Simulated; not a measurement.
# Cs2Sm2Hg2S6, PBE: a self-consistent calculation at fixed positions

Program: an electronic-structure code (development build), plane waves with its own PAW datasets. The cell is a known structure type with other elements put in, then strained and with its atoms displaced. It was generated, and needn't be a real material.

## Input

Lengths are in Å, energies in eV and positions fractional. Keys for the starting density, mixing and convergence are left out.

```yaml
crystal:
  lattice:
    - [4.104632, -0.062965, 0.065153]
    - [2.168719, -7.875917, -0.087796]
    - [-0.169057, -0.168951, -10.340866]
  atoms:
    - { symbol: Cs, position: [0.755245, 0.502332, 0.763931] }
    - { symbol: Cs, position: [0.263954, 0.502774, 0.25667] }
    - { symbol: Sm, position: [0.005579, 0.002072, 0.995376] }
    - { symbol: Sm, position: [0.996163, 0.998081, 0.501558] }
    - { symbol: Hg, position: [0.457647, 0.068116, 0.751522] }
    - { symbol: Hg, position: [0.565068, 0.916374, 0.264522] }
    - { symbol: S, position: [0.37959, 0.254978, 0.975732] }
    - { symbol: S, position: [0.607493, 0.742565, 0.462712] }
    - { symbol: S, position: [0.591206, 0.751273, 0.038177] }
    - { symbol: S, position: [0.36619, 0.230775, 0.539081] }
    - { symbol: S, position: [0.050527, 0.892836, 0.731662] }
    - { symbol: S, position: [0.97562, 0.09892, 0.242604] }
kpoints:
  mp_grid: { grid: [5, 3, 2], shift: [0.0, 0.0, 0.5] }
magnetization:
  spin_polarized: false
scf:
  occupations: { method: fermi_dirac }
  lower_state_search: "off"
hamiltonian:
  pseudopotentials: { kind: paw }
  xc: pbe
basis:
  ecutwfc: 420
```

## Result

- Free energy: -60874.5344 eV per cell, -5072.8779 eV per atom (its zero depends on the PAW datasets)
- Energy extrapolated to zero smearing: -60873.7522 eV per cell
- Valence electrons: 126
- k-points at the start of the run: 15
- Spin: not polarised

Electrons near each atom are the smooth valence density's integral over a sphere (radii in Å: Cs 1.40, Sm 1.40, Hg 1.40, S 1.32). The spheres may overlap, only waves up to 11 Å⁻¹ are summed, and the values aren't ionic charges.

| Atom | Electrons |
|---|---|
| Cs 1 | 6.69 |
| Cs 2 | 6.70 |
| Sm 3 | 13.70 |
| Sm 4 | 13.80 |
| Hg 5 | 18.72 |
| Hg 6 | 18.73 |
| S 7 | 5.23 |
| S 8 | 5.32 |
| S 9 | 5.27 |
| S 10 | 5.33 |
| S 11 | 5.49 |
| S 12 | 5.42 |

Long-wave Fourier components of the smooth valence density, as its integral over the cell times exp(-iG·r), in electrons:

| h k l | d, Å | Re | Im |
|---|---|---|---|
| 0 0 1 | 10.333 | -1.47 | 0.16 |
| 0 1 0 | 7.839 | 55.2 | 2.09 |
| 0 1 1 | 6.345 | 12.3 | -0.45 |
| 0 1 -1 | 6.150 | -16.8 | -3.20 |
| 0 0 2 | 5.167 | -12.1 | 3.04 |
| 0 1 2 | 4.380 | -2.45 | -1.31 |
| 0 1 -2 | 4.251 | 0.56 | -2.13 |
| 1 1 0 | 3.998 | -10.9 | -1.14 |
| 1 0 0 | 3.938 | -11.0 | 0.28 |
| 0 2 0 | 3.919 | 34.7 | 0.49 |
| 1 1 -1 | 3.759 | 2.15 | -0.71 |
| 1 0 -1 | 3.730 | -4.36 | -0.99 |
| 0 2 1 | 3.705 | 15.9 | 1.74 |
| 1 1 1 | 3.699 | 0.83 | -1.13 |

This state isn't known to be the ground state.
